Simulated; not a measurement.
# Ba3In2Br2O5, a composed functional: a self-consistent calculation at fixed positions

Program: an electronic-structure code (development build), plane waves with its own PAW datasets. The cell is strained, with displaced atoms. It was generated, and needn't be a real material.

## Input

Lengths are in Å, energies in eV and positions fractional. Keys for the starting density, mixing and convergence are left out.

```yaml
crystal:
  lattice:
    - [-0.001617, 4.349646, 0.009276]
    - [4.244454, -0.001617, 0.005451]
    - [2.104854, 2.145829, -12.960667]
  atoms:
    - { symbol: Ba, position: [0.560171, 0.507919, 0.988269] }
    - { symbol: Ba, position: [0.33668, 0.348706, 0.303241] }
    - { symbol: Ba, position: [0.677547, 0.647148, 0.691389] }
    - { symbol: In, position: [0.100458, 0.083563, 0.845425] }
    - { symbol: In, position: [0.889046, 0.87688, 0.153389] }
    - { symbol: Br, position: [0.198987, 0.210531, 0.593874] }
    - { symbol: Br, position: [0.801122, 0.836217, 0.414744] }
    - { symbol: O, position: [0.606424, 0.09862, 0.810918] }
    - { symbol: O, position: [0.089988, 0.604673, 0.811739] }
    - { symbol: O, position: [0.42664, 0.902732, 0.192642] }
    - { symbol: O, position: [0.924953, 0.412336, 0.177787] }
    - { symbol: O, position: [0.993258, 0.004147, 0.004455] }
kpoints:
  mp_grid: { grid: [4, 4, 2], shift: [0.5, 0.0, 0.0] }
magnetization:
  spin_polarized: false
scf:
  occupations: { method: methfessel_paxton, width: 0.2054 }
  lower_state_search: "off"
hamiltonian:
  pseudopotentials: { kind: paw }
  xc: { exchange: r2scan, correlation: pbesol }
basis:
  ecutwfc: 500
```

## Result

- Free energy: -37628.6855 eV per cell, -3135.7238 eV per atom (its zero depends on the PAW datasets)
- Energy extrapolated to zero smearing: -37628.6855 eV per cell
- Valence electrons: 100
- k-points at the start of the run: 16
- Spin: not polarised

Electrons near each atom are the smooth valence density's integral over a sphere (radii in Å: Ba 1.40, In 1.40, Br 1.40, O 0.95). The spheres may overlap, only waves up to 11 Å⁻¹ are summed, and the values aren't ionic charges.

| Atom | Electrons |
|---|---|
| Ba 1 | 7.32 |
| Ba 2 | 7.42 |
| Ba 3 | 7.42 |
| In 4 | 11.55 |
| In 5 | 11.91 |
| Br 6 | 6.18 |
| Br 7 | 6.17 |
| O 8 | 5.69 |
| O 9 | 5.70 |
| O 10 | 5.72 |
| O 11 | 5.73 |
| O 12 | 5.78 |

Long-wave Fourier components of the smooth valence density, as its integral over the cell times exp(-iG·r), in electrons:

| h k l | d, Å | Re | Im |
|---|---|---|---|
| 0 0 1 | 12.968 | 20.7 | 0.84 |
| 0 0 2 | 6.484 | -17.6 | -0.29 |
| 0 0 3 | 4.323 | -16.8 | 0.28 |
| 1 0 0 | 4.293 | 13.0 | 3.55 |
| 1 0 1 | 4.287 | 13.1 | 3.44 |
| 0 1 0 | 4.190 | 11.6 | 1.83 |
| 0 1 1 | 4.187 | 12.8 | 1.43 |
| 1 0 -1 | 3.892 | 4.11 | 1.62 |
| 1 0 2 | 3.879 | 9.57 | 1.14 |
| 0 1 -1 | 3.814 | 1.70 | 1.10 |
| 0 1 2 | 3.806 | 8.57 | 1.40 |
| 1 0 -2 | 3.340 | -6.80 | 2.96 |
| 1 0 3 | 3.326 | -2.07 | -2.43 |
| 0 1 -2 | 3.289 | -6.57 | -2.60 |

This state isn't known to be the ground state.
